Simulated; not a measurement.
# K2OsO2Cl4, PBE: a self-consistent calculation at fixed positions

Program: an electronic-structure code (development build), plane waves with its own PAW datasets. The cell is strained, with displaced atoms. It was generated, and needn't be a real material.

## Input

Lengths are in Å, energies in eV and positions fractional. Keys for the starting density, mixing and convergence are left out.

```yaml
crystal:
  lattice:
    - [-3.41668, 3.505753, 4.44917]
    - [3.404426, -3.371964, 4.332513]
    - [3.45485, 3.410134, -4.342301]
  atoms:
    - { symbol: K, position: [0.751472, 0.246585, 0.504488] }
    - { symbol: K, position: [0.253782, 0.748046, 0.507803] }
    - { symbol: Os, position: [0.007473, 0.009526, 0.004599] }
    - { symbol: O, position: [0.196662, 0.203224, 0.999453] }
    - { symbol: O, position: [0.795489, 0.798526, 0.000136] }
    - { symbol: Cl, position: [0.237993, 0.237615, 0.483136] }
    - { symbol: Cl, position: [0.235553, 0.760939, 0.000288] }
    - { symbol: Cl, position: [0.754929, 0.757386, 0.51558] }
    - { symbol: Cl, position: [0.763902, 0.243609, 0.008443] }
kpoints:
  mp_grid: { grid: [3, 4, 4], shift: [0.0, 0.0, 0.0] }
magnetization:
  spin_polarized: false
scf:
  occupations: { method: fermi_dirac }
  lower_state_search: "off"
hamiltonian:
  pseudopotentials: { kind: paw }
  xc: pbe
basis:
  ecutwfc: 420
```

## Result

- Free energy: -19919.3538 eV per cell, -2213.2615 eV per atom (its zero depends on the PAW datasets)
- Energy extrapolated to zero smearing: -19919.3530 eV per cell
- Valence electrons: 74
- k-points at the start of the run: 26
- Spin: not polarised

Electrons near each atom are the smooth valence density's integral over a sphere (radii in Å: K 1.40, Os 1.40, O 0.95, Cl 1.28). The spheres may overlap, only waves up to 11 Å⁻¹ are summed, and the values aren't ionic charges.

| Atom | Electrons |
|---|---|
| K 1 | 7.81 |
| K 2 | 7.81 |
| Os 3 | 15.85 |
| O 4 | 5.71 |
| O 5 | 5.57 |
| Cl 6 | 6.28 |
| Cl 7 | 6.31 |
| Cl 8 | 6.26 |
| Cl 9 | 6.31 |

Long-wave Fourier components of the smooth valence density, as its integral over the cell times exp(-iG·r), in electrons:

| h k l | d, Å | Re | Im |
|---|---|---|---|
| 1 0 0 | 5.514 | 17.9 | -0.43 |
| 1 0 -1 | 5.413 | 17.5 | -0.07 |
| 0 1 0 | 5.397 | 17.5 | -0.71 |
| 0 1 -1 | 5.352 | 17.5 | -0.35 |
| 0 0 1 | 4.896 | 9.48 | -0.15 |
| 1 -1 0 | 4.842 | 9.50 | 0.84 |
| 1 1 -1 | 4.389 | 10.5 | -1.08 |
| 1 -1 1 | 3.457 | 14.3 | -0.67 |
| 1 -1 -1 | 3.429 | 14.2 | 0.37 |
| 1 1 0 | 3.301 | 12.9 | -1.58 |
| 2 0 -1 | 3.291 | 12.9 | -0.85 |
| 1 1 -2 | 3.237 | 12.6 | 0.34 |
| 0 2 -1 | 3.214 | 12.4 | 0.23 |
| 1 0 1 | 2.948 | 11.2 | -0.65 |

This state isn't known to be the ground state.
